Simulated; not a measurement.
# Rh6CaAs4, PBE: a self-consistent calculation at fixed positions

Program: an electronic-structure code (development build), plane waves with its own PAW datasets. The cell is strained, with displaced atoms. It was generated, and needn't be a real material.

## Input

Lengths are in Å, energies in eV and positions fractional. Keys for the starting density, mixing and convergence are left out.

```yaml
crystal:
  lattice:
    - [7.259701, 0.082464, -0.127431]
    - [-3.558435, 6.435387, 0.086737]
    - [-0.066449, 0.013862, 3.827797]
  atoms:
    - { symbol: Rh, position: [0.54217, 0.459382, 0.973363] }
    - { symbol: Rh, position: [0.88755, 0.447711, 0.954402] }
    - { symbol: Rh, position: [0.561417, 0.084159, 0.023459] }
    - { symbol: Ca, position: [0.982856, 0.996369, 0.013286] }
    - { symbol: As, position: [0.810528, 0.18202, 0.498784] }
    - { symbol: As, position: [0.404883, 0.19276, 0.520012] }
    - { symbol: As, position: [0.813077, 0.602687, 0.499152] }
    - { symbol: As, position: [0.337915, 0.660594, 0.020677] }
    - { symbol: Rh, position: [0.21138, 0.810504, 0.583475] }
    - { symbol: Rh, position: [0.602048, 0.791225, 0.47802] }
    - { symbol: Rh, position: [0.20392, 0.41403, 0.519237] }
kpoints:
  mp_grid: { grid: [3, 3, 5], shift: [0.0, 0.5, 0.0] }
magnetization:
  spin_polarized: false
scf:
  occupations: { method: fermi_dirac }
  lower_state_search: "off"
hamiltonian:
  pseudopotentials: { kind: paw }
  xc: pbe
basis:
  ecutwfc: 420
```

## Result

- Free energy: -59664.2864 eV per cell, -5424.0260 eV per atom (its zero depends on the PAW datasets)
- Energy extrapolated to zero smearing: -59664.1992 eV per cell
- Valence electrons: 172
- k-points at the start of the run: 23
- Spin: not polarised

Electrons near each atom are the smooth valence density's integral over a sphere (radii in Å: Rh 1.40, Ca 1.40, As 1.40). The spheres may overlap, only waves up to 11 Å⁻¹ are summed, and the values aren't ionic charges.

| Atom | Electrons |
|---|---|
| Rh 1 | 16.44 |
| Rh 2 | 16.56 |
| Rh 3 | 16.47 |
| Ca 4 | 8.49 |
| As 5 | 14.44 |
| As 6 | 14.32 |
| As 7 | 14.52 |
| As 8 | 14.50 |
| Rh 9 | 16.35 |
| Rh 10 | 16.39 |
| Rh 11 | 16.32 |

Long-wave Fourier components of the smooth valence density, as its integral over the cell times exp(-iG·r), in electrons:

| h k l | d, Å | Re | Im |
|---|---|---|---|
| 0 1 0 | 6.475 | -18.7 | -0.58 |
| 1 0 0 | 6.391 | -21.0 | 6.15 |
| 1 -1 0 | 6.269 | -19.2 | 1.01 |
| 0 0 1 | 3.826 | -15.2 | 9.25 |
| 1 1 0 | 3.747 | 1.99 | 0.32 |
| 1 -2 0 | 3.674 | -3.69 | -0.78 |
| 2 -1 0 | 3.627 | -0.27 | -1.23 |
| 1 0 -1 | 3.322 | -14.3 | 1.96 |
| 1 -1 -1 | 3.316 | -15.3 | -0.30 |
| 0 1 1 | 3.305 | -7.74 | -9.67 |
| 0 1 -1 | 3.283 | -7.62 | 0.73 |
| 1 0 1 | 3.244 | -2.85 | 10.5 |
| 0 2 0 | 3.238 | 1.23 | -7.91 |
| 1 -1 1 | 3.217 | 0.88 | -8.42 |

This state isn't known to be the ground state.
